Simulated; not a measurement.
# O8Fe2Bi2, a composed functional: a self-consistent calculation at fixed positions

Program: an electronic-structure code (development build), plane waves with its own PAW datasets. The cell is a known structure type with other elements put in, at an estimated volume. It was generated, and needn't be a real material.

## Input

Lengths are in Å, energies in eV and positions fractional. Keys for the starting density, mixing and convergence are left out.

```yaml
crystal:
  lattice:
    - [3.78456911, 0.0, 0.0]
    - [1.89228505, -7.35127238, 0.0]
    - [0.0, 0.0, -5.45553698]
  atoms:
    - { symbol: O, position: [0.188, 0.624, 0.515] }
    - { symbol: O, position: [0.812, 0.376, 0.015] }
    - { symbol: O, position: [0.812, 0.376, 0.485] }
    - { symbol: O, position: [0.188, 0.624, 0.985] }
    - { symbol: Fe, position: [0.0839, 0.8322, 0.75] }
    - { symbol: Fe, position: [0.9161, 0.1678, 0.25] }
    - { symbol: Bi, position: [0.312, 0.376, 0.75] }
    - { symbol: Bi, position: [0.688, 0.624, 0.25] }
    - { symbol: O, position: [0.591, 0.818, 0.75] }
    - { symbol: O, position: [0.409, 0.182, 0.25] }
    - { symbol: O, position: [0.0, 0.0, 0.0] }
    - { symbol: O, position: [0.0, 0.0, 0.5] }
kpoints:
  mp_grid: { grid: [5, 3, 4], shift: [0.0, 0.5, 0.5] }
magnetization:
  spin_polarized: false
scf:
  occupations: { method: fermi_dirac }
  lower_state_search: "off"
hamiltonian:
  pseudopotentials: { kind: paw }
  xc: { exchange: { b88: 0.37, pbe: 0.63 }, correlation: lda }
basis:
  ecutwfc: 420
```

## Result

- Free energy: -38641.8163 eV per cell, -3220.1514 eV per atom (its zero depends on the PAW datasets)
- Energy extrapolated to zero smearing: -38641.6061 eV per cell
- Valence electrons: 110
- k-points at the start of the run: 16
- Spin: not polarised

Electrons near each atom are the smooth valence density's integral over a sphere (radii in Å: O 0.95, Fe 1.40, Bi 1.40). The spheres may overlap, only waves up to 11 Å⁻¹ are summed, and the values aren't ionic charges.

| Atom | Electrons |
|---|---|
| O 1 | 5.69 |
| O 2 | 5.69 |
| O 3 | 5.69 |
| O 4 | 5.69 |
| Fe 5 | 16.80 |
| Fe 6 | 16.80 |
| Bi 7 | 12.69 |
| Bi 8 | 12.69 |
| O 9 | 5.57 |
| O 10 | 5.57 |
| O 11 | 5.59 |
| O 12 | 5.59 |

Long-wave Fourier components of the smooth valence density, as its integral over the cell times exp(-iG·r), in electrons:

| h k l | d, Å | Re | Im |
|---|---|---|---|
| 0 1 0 | 7.351 | -3.99 | 0.00 |
| 0 1 1 | 4.381 | -19.1 | 0.00 |
| 0 1 -1 | 4.381 | 19.1 | 0.00 |
| 0 2 0 | 3.676 | -8.88 | 0.00 |
| 1 0 0 | 3.665 | 23.3 | 0.00 |
| 1 1 0 | 3.665 | 23.3 | 0.00 |
| 0 2 1 | 3.048 | -40.5 | 0.00 |
| 0 2 -1 | 3.048 | 40.5 | 0.00 |
| 1 0 1 | 3.042 | 22.8 | 0.00 |
| 1 0 -1 | 3.042 | -22.8 | 0.00 |
| 1 1 1 | 3.042 | -22.8 | 0.00 |
| 1 1 -1 | 3.042 | 22.8 | 0.00 |
| 1 2 0 | 2.995 | 7.76 | 0.00 |
| 1 -1 0 | 2.995 | 7.76 | 0.00 |

This state isn't known to be the ground state.
